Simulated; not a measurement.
# Co2B6V2, a composed functional: a self-consistent calculation at fixed positions

Program: an electronic-structure code (development build), plane waves with its own PAW datasets. The cell is strained, with displaced atoms. It was generated, and needn't be a real material.

## Input

Lengths are in Å, energies in eV and positions fractional. Keys for the starting density, mixing and convergence are left out.

```yaml
crystal:
  lattice:
    - [3.04732, 0.025236, -0.029645]
    - [1.450816, -8.722126, 0.101596]
    - [0.02906, 0.039536, -3.060606]
  atoms:
    - { symbol: Co, position: [0.195589, 0.590306, 0.763792] }
    - { symbol: Co, position: [0.804433, 0.413743, 0.274094] }
    - { symbol: B, position: [0.665437, 0.702202, 0.70444] }
    - { symbol: B, position: [0.327932, 0.304063, 0.270582] }
    - { symbol: V, position: [0.902012, 0.137345, 0.787242] }
    - { symbol: V, position: [0.1202, 0.863084, 0.260881] }
    - { symbol: B, position: [0.318672, 0.351426, 0.705911] }
    - { symbol: B, position: [0.693683, 0.65908, 0.237476] }
    - { symbol: B, position: [0.499541, 0.946461, 0.741111] }
    - { symbol: B, position: [0.4794, 0.045879, 0.245846] }
kpoints:
  mp_grid: { grid: [6, 2, 6], shift: [0.5, 0.0, 0.5] }
magnetization:
  spin_polarized: false
scf:
  occupations: { method: fermi_dirac }
  lower_state_search: "off"
hamiltonian:
  pseudopotentials: { kind: paw }
  xc: { exchange: r2scan, correlation: pbe }
basis:
  ecutwfc: 500
```

## Result

- Free energy: -17035.7248 eV per cell, -1703.5725 eV per atom (its zero depends on the PAW datasets)
- Energy extrapolated to zero smearing: -17035.6512 eV per cell
- Valence electrons: 78
- k-points at the start of the run: 36
- Spin: not polarised

Electrons near each atom are the smooth valence density's integral over a sphere (radii in Å: Co 1.39, B 1.15, V 1.40). The spheres may overlap, only waves up to 11 Å⁻¹ are summed, and the values aren't ionic charges.

| Atom | Electrons |
|---|---|
| Co 1 | 17.80 |
| Co 2 | 17.85 |
| B 3 | 4.02 |
| B 4 | 4.11 |
| V 5 | 12.57 |
| V 6 | 12.78 |
| B 7 | 3.68 |
| B 8 | 3.65 |
| B 9 | 3.43 |
| B 10 | 3.40 |

Long-wave Fourier components of the smooth valence density, as its integral over the cell times exp(-iG·r), in electrons:

| h k l | d, Å | Re | Im |
|---|---|---|---|
| 0 1 0 | 8.732 | -11.5 | 0.59 |
| 0 2 0 | 4.366 | 8.46 | 0.08 |
| 0 0 1 | 3.059 | -0.45 | -0.23 |
| 1 0 0 | 3.010 | 16.1 | -1.13 |
| 1 1 0 | 2.993 | 15.5 | -1.40 |
| 0 1 -1 | 2.911 | 3.95 | -0.06 |
| 0 3 0 | 2.910 | -4.79 | -0.32 |
| 0 1 1 | 2.864 | -0.14 | -0.21 |
| 1 -1 0 | 2.717 | -15.9 | -0.30 |
| 1 2 0 | 2.681 | -6.03 | -0.68 |
| 0 2 -1 | 2.537 | -32.8 | -4.58 |
| 0 2 1 | 2.475 | 32.0 | -5.29 |
| 1 -2 0 | 2.315 | 8.61 | 1.14 |
| 1 3 0 | 2.278 | 14.7 | -0.49 |

This state isn't known to be the ground state.
